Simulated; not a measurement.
# Ti2O2, PBE: a self-consistent calculation at fixed positions

Program: an electronic-structure code (development build), plane waves with its own PAW datasets. The cell is a known structure type with other elements put in, at an estimated volume. It was generated, and needn't be a real material.

## Input

Lengths are in Å, energies in eV and positions fractional. Keys for the starting density, mixing and convergence are left out.

```yaml
crystal:
  lattice:
    - [4.56354387, 2.28177193, 2.28177193]
    - [2.28177193, 4.56354387, 2.28177193]
    - [2.28177193, 2.28177193, 4.56354387]
  symmetry: { detect: false, time_reversal: true }
  atoms:
    - { symbol: Ti, position: [0.0, 0.0, 0.0], spin: 2.0 }
    - { symbol: Ti, position: [0.5, 0.5, 0.5], spin: 2.0 }
    - { symbol: O, position: [0.25, 0.25, 0.25] }
    - { symbol: O, position: [0.75, 0.75, 0.75] }
kpoints:
  mp_grid: { grid: [6, 6, 6], shift: [0.0, 0.0, 0.0] }
magnetization:
  spin_polarized: true
scf:
  occupations: { method: gaussian, width: 0.0128 }
hamiltonian:
  pseudopotentials: { kind: paw }
  xc: pbe
basis:
  ecutwfc: 420
```

## Result

- Free energy: -6137.5350 eV per cell, -1534.3838 eV per atom (its zero depends on the PAW datasets)
- Energy extrapolated to zero smearing: -6137.5349 eV per cell
- Valence electrons: 36
- k-points at the start of the run: 112
- Spin: collinear
- Total spin moment of the cell: about 0.0 μB

Electrons near each atom are the smooth valence density's integral over a sphere (radii in Å: Ti 1.40, O 0.95). The spheres may overlap, only waves up to 11 Å⁻¹ are summed, and the values aren't ionic charges. The spin moments are the program's own, from other spheres that don't overlap.

| Atom | Electrons | Spin moment, μB |
|---|---|---|
| Ti 1 | 10.87 | 0.77 |
| Ti 2 | 10.87 | -0.77 |
| O 3 | 5.65 | 0.00 |
| O 4 | 5.65 | 0.00 |

Long-wave Fourier components of the smooth valence density, as its integral over the cell times exp(-iG·r), in electrons:

| h k l | d, Å | Re | Im |
|---|---|---|---|
| 0 1 1 | 2.635 | 5.03 | 0.00 |
| 1 0 1 | 2.635 | 5.03 | 0.00 |
| 1 1 0 | 2.635 | 5.03 | 0.00 |
| 2 2 2 | 2.635 | 5.04 | 0.00 |
| 1 2 1 | 2.282 | 18.4 | 0.00 |
| 1 1 2 | 2.282 | 18.4 | 0.00 |
| 2 1 1 | 2.282 | 18.4 | 0.00 |
| 0 1 -1 | 1.613 | 11.2 | 0.00 |
| 1 0 -1 | 1.613 | 11.2 | 0.00 |
| 1 -1 0 | 1.613 | 11.2 | 0.00 |
| 2 3 3 | 1.613 | 11.2 | 0.00 |
| 3 2 3 | 1.613 | 11.2 | 0.00 |
| 3 3 2 | 1.613 | 11.2 | 0.00 |
| 0 0 2 | 1.376 | 2.06 | 0.00 |

This state isn't known to be the ground state.
